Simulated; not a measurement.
# CoI2, PBE: a self-consistent calculation at fixed positions

Program: an electronic-structure code (development build), plane waves with its own PAW datasets. The cell matches entry 9009100 of the Crystallography Open Database, at 1.034 times its volume per atom.

## Input

Lengths are in Å, energies in eV and positions fractional. Keys for the starting density, mixing and convergence are left out.

```yaml
crystal:
  lattice:
    - [2.001883, 3.467362, 0.0]
    - [-2.001883, 3.467362, 0.0]
    - [0.0, 0.0, 6.723494]
  atoms:
    - { symbol: Co, position: [0.0, 0.0, 0.0] }
    - { symbol: I, position: [0.33333, 0.33334, 0.25] }
    - { symbol: I, position: [0.66667, 0.66666, 0.75] }
kpoints:
  mp_grid: { grid: [5, 5, 3], shift: [0.0, 0.0, 0.0] }
magnetization:
  spin_polarized: false
scf:
  occupations: { method: fermi_dirac }
  lower_state_search: "off"
hamiltonian:
  pseudopotentials: { kind: paw }
  xc: pbe
basis:
  ecutwfc: 420
```

## Result

- Free energy: -20151.3415 eV per cell, -6717.1138 eV per atom (its zero depends on the PAW datasets)
- Energy extrapolated to zero smearing: -20151.2585 eV per cell
- Valence electrons: 51
- k-points at the start of the run: 12
- Spin: not polarised

Electrons near each atom are the smooth valence density's integral over a sphere (radii in Å: Co 1.39, I 1.40). The spheres may overlap, only waves up to 11 Å⁻¹ are summed, and the values aren't ionic charges.

| Atom | Electrons |
|---|---|
| Co 1 | 16.07 |
| I 2 | 15.01 |
| I 3 | 15.01 |

Long-wave Fourier components of the smooth valence density, as its integral over the cell times exp(-iG·r), in electrons:

| h k l | d, Å | Re | Im |
|---|---|---|---|
| 0 0 1 | 6.723 | 15.8 | 0.00 |
| 0 1 0 | 3.467 | 2.11 | 0.00 |
| 1 0 0 | 3.467 | 2.11 | 0.00 |
| 1 1 0 | 3.467 | 2.11 | 0.00 |
| 0 0 2 | 3.362 | -8.85 | 0.00 |
| 0 1 1 | 3.082 | -5.16 | 0.00 |
| 0 1 -1 | 3.082 | 30.5 | 0.00 |
| 1 1 1 | 3.082 | 30.5 | 0.00 |
| 1 1 -1 | 3.082 | -5.16 | 0.00 |
| 1 0 1 | 3.082 | -5.16 | 0.00 |
| 1 0 -1 | 3.082 | 30.5 | 0.00 |
| 0 1 2 | 2.414 | 19.2 | 0.00 |
| 0 1 -2 | 2.414 | 19.1 | 0.00 |
| 1 0 2 | 2.414 | 19.2 | 0.00 |

This state isn't known to be the ground state.
